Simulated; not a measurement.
# Cs2Zr2Cu2Se6, a composed functional: a self-consistent calculation at fixed positions

Program: an electronic-structure code (development build), plane waves with its own PAW datasets. The cell matches entry 4320319 of the Crystallography Open Database, at 0.971 times its volume per atom.

## Input

Lengths are in Å, energies in eV and positions fractional. Keys for the starting density, mixing and convergence are left out.

```yaml
crystal:
  lattice:
    - [3.864968, 0.0, 0.0]
    - [1.932484, -7.84332, 0.0]
    - [0.0, 0.0, -10.115461]
  atoms:
    - { symbol: Cs, position: [0.74457, 0.51086, 0.75] }
    - { symbol: Cs, position: [0.25543, 0.48914, 0.25] }
    - { symbol: Zr, position: [0.0, 0.0, 0.0] }
    - { symbol: Zr, position: [0.0, 0.0, 0.5] }
    - { symbol: Cu, position: [0.46521, 0.06958, 0.75] }
    - { symbol: Cu, position: [0.53479, 0.93042, 0.25] }
    - { symbol: Se, position: [0.38538, 0.22924, 0.9511] }
    - { symbol: Se, position: [0.61462, 0.77076, 0.4511] }
    - { symbol: Se, position: [0.61462, 0.77076, 0.0489] }
    - { symbol: Se, position: [0.38538, 0.22924, 0.5489] }
    - { symbol: Se, position: [0.05833, 0.88334, 0.75] }
    - { symbol: Se, position: [0.94167, 0.11666, 0.25] }
kpoints:
  mp_grid: { grid: [5, 3, 2], shift: [0.5, 0.5, 0.0] }
magnetization:
  spin_polarized: false
scf:
  occupations: { method: fermi_dirac }
  lower_state_search: "off"
hamiltonian:
  pseudopotentials: { kind: paw }
  xc:
    exchange: { pbe: { weight: 1.0, kappa: 0.982, mu: 0.175 } }
    correlation: pbe
basis:
  ecutwfc: 420
```

## Result

- Free energy: -65485.4176 eV per cell, -5457.1181 eV per atom (its zero depends on the PAW datasets)
- Energy extrapolated to zero smearing: -65485.4146 eV per cell
- Valence electrons: 176
- k-points at the start of the run: 16
- Spin: not polarised

Electrons near each atom are the smooth valence density's integral over a sphere (radii in Å: Cs 1.40, Zr 1.40, Cu 1.40, Se 1.40). The spheres may overlap, only waves up to 11 Å⁻¹ are summed, and the values aren't ionic charges.

| Atom | Electrons |
|---|---|
| Cs 1 | 6.72 |
| Cs 2 | 6.72 |
| Zr 3 | 10.01 |
| Zr 4 | 10.01 |
| Cu 5 | 18.76 |
| Cu 6 | 18.76 |
| Se 7 | 15.17 |
| Se 8 | 15.17 |
| Se 9 | 15.17 |
| Se 10 | 15.17 |
| Se 11 | 15.25 |
| Se 12 | 15.25 |

Long-wave Fourier components of the smooth valence density, as its integral over the cell times exp(-iG·r), in electrons:

| h k l | d, Å | Re | Im |
|---|---|---|---|
| 0 1 0 | 7.843 | 69.3 | 0.00 |
| 0 1 1 | 6.198 | 12.1 | 0.00 |
| 0 1 -1 | 6.198 | -12.1 | 0.00 |
| 0 0 2 | 5.058 | -10.5 | 0.00 |
| 0 1 2 | 4.251 | -17.6 | 0.00 |
| 0 1 -2 | 4.251 | -17.6 | 0.00 |
| 0 2 0 | 3.922 | -1.60 | 0.00 |
| 1 0 0 | 3.753 | -30.8 | 0.00 |
| 1 1 0 | 3.753 | -30.8 | 0.00 |
| 0 2 1 | 3.656 | 4.70 | 0.00 |
| 0 2 -1 | 3.656 | -4.70 | 0.00 |
| 1 0 1 | 3.518 | 17.0 | 0.00 |
| 1 0 -1 | 3.518 | -17.0 | 0.00 |
| 1 1 1 | 3.518 | -17.0 | 0.00 |

This state isn't known to be the ground state.
